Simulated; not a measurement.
# MoCs2Cl6, PBE: a self-consistent calculation at fixed positions

Program: an electronic-structure code (development build), plane waves with its own PAW datasets. The cell is a known structure type with other elements put in, at an estimated volume. It was generated, and needn't be a real material.

## Input

Lengths are in Å, energies in eV and positions fractional. Keys for the starting density, mixing and convergence are left out.

```yaml
crystal:
  lattice:
    - [0.0, 5.085087, 5.085087]
    - [5.085087, 0.0, 5.085087]
    - [5.085087, 5.085087, 0.0]
  atoms:
    - { symbol: Mo, position: [0.0, 0.0, 0.0] }
    - { symbol: Cs, position: [0.25, 0.25, 0.25] }
    - { symbol: Cs, position: [0.75, 0.75, 0.75] }
    - { symbol: Cl, position: [0.77, 0.23, 0.23] }
    - { symbol: Cl, position: [0.23, 0.77, 0.23] }
    - { symbol: Cl, position: [0.23, 0.77, 0.77] }
    - { symbol: Cl, position: [0.77, 0.23, 0.77] }
    - { symbol: Cl, position: [0.23, 0.23, 0.77] }
    - { symbol: Cl, position: [0.77, 0.77, 0.23] }
kpoints:
  mp_grid: { grid: [3, 3, 3], shift: [0.0, 0.0, 0.0] }
magnetization:
  spin_polarized: false
scf:
  occupations: { method: fermi_dirac }
  lower_state_search: "off"
hamiltonian:
  pseudopotentials: { kind: paw }
  xc: pbe
basis:
  ecutwfc: 420
```

## Result

- Free energy: -22787.2702 eV per cell, -2531.9189 eV per atom (its zero depends on the PAW datasets)
- Energy extrapolated to zero smearing: -22787.1077 eV per cell
- Valence electrons: 74
- k-points at the start of the run: 4
- Spin: not polarised

Electrons near each atom are the smooth valence density's integral over a sphere (radii in Å: Mo 1.40, Cs 1.40, Cl 1.28). The spheres may overlap, only waves up to 11 Å⁻¹ are summed, and the values aren't ionic charges.

| Atom | Electrons |
|---|---|
| Mo 1 | 12.79 |
| Cs 2 | 6.69 |
| Cs 3 | 6.69 |
| Cl 4 | 6.27 |
| Cl 5 | 6.27 |
| Cl 6 | 6.27 |
| Cl 7 | 6.27 |
| Cl 8 | 6.27 |
| Cl 9 | 6.27 |

Long-wave Fourier components of the smooth valence density, as its integral over the cell times exp(-iG·r), in electrons:

| h k l | d, Å | Re | Im |
|---|---|---|---|
| 0 1 0 | 5.872 | 16.0 | 0.00 |
| 1 0 0 | 5.872 | 16.0 | 0.00 |
| 1 1 1 | 5.872 | 16.0 | 0.00 |
| 0 0 1 | 5.872 | 16.0 | 0.00 |
| 0 1 1 | 5.085 | 10.6 | 0.00 |
| 1 0 1 | 5.085 | 10.6 | 0.00 |
| 1 1 0 | 5.085 | 10.6 | 0.00 |
| 1 -1 0 | 3.596 | 8.86 | 0.00 |
| 1 2 1 | 3.596 | 8.86 | 0.00 |
| 2 1 1 | 3.596 | 8.86 | 0.00 |
| 0 1 -1 | 3.596 | 8.86 | 0.00 |
| 1 0 -1 | 3.596 | 8.86 | 0.00 |
| 1 1 2 | 3.596 | 8.86 | 0.00 |
| 0 2 1 | 3.066 | 6.88 | 0.00 |

This state isn't known to be the ground state.
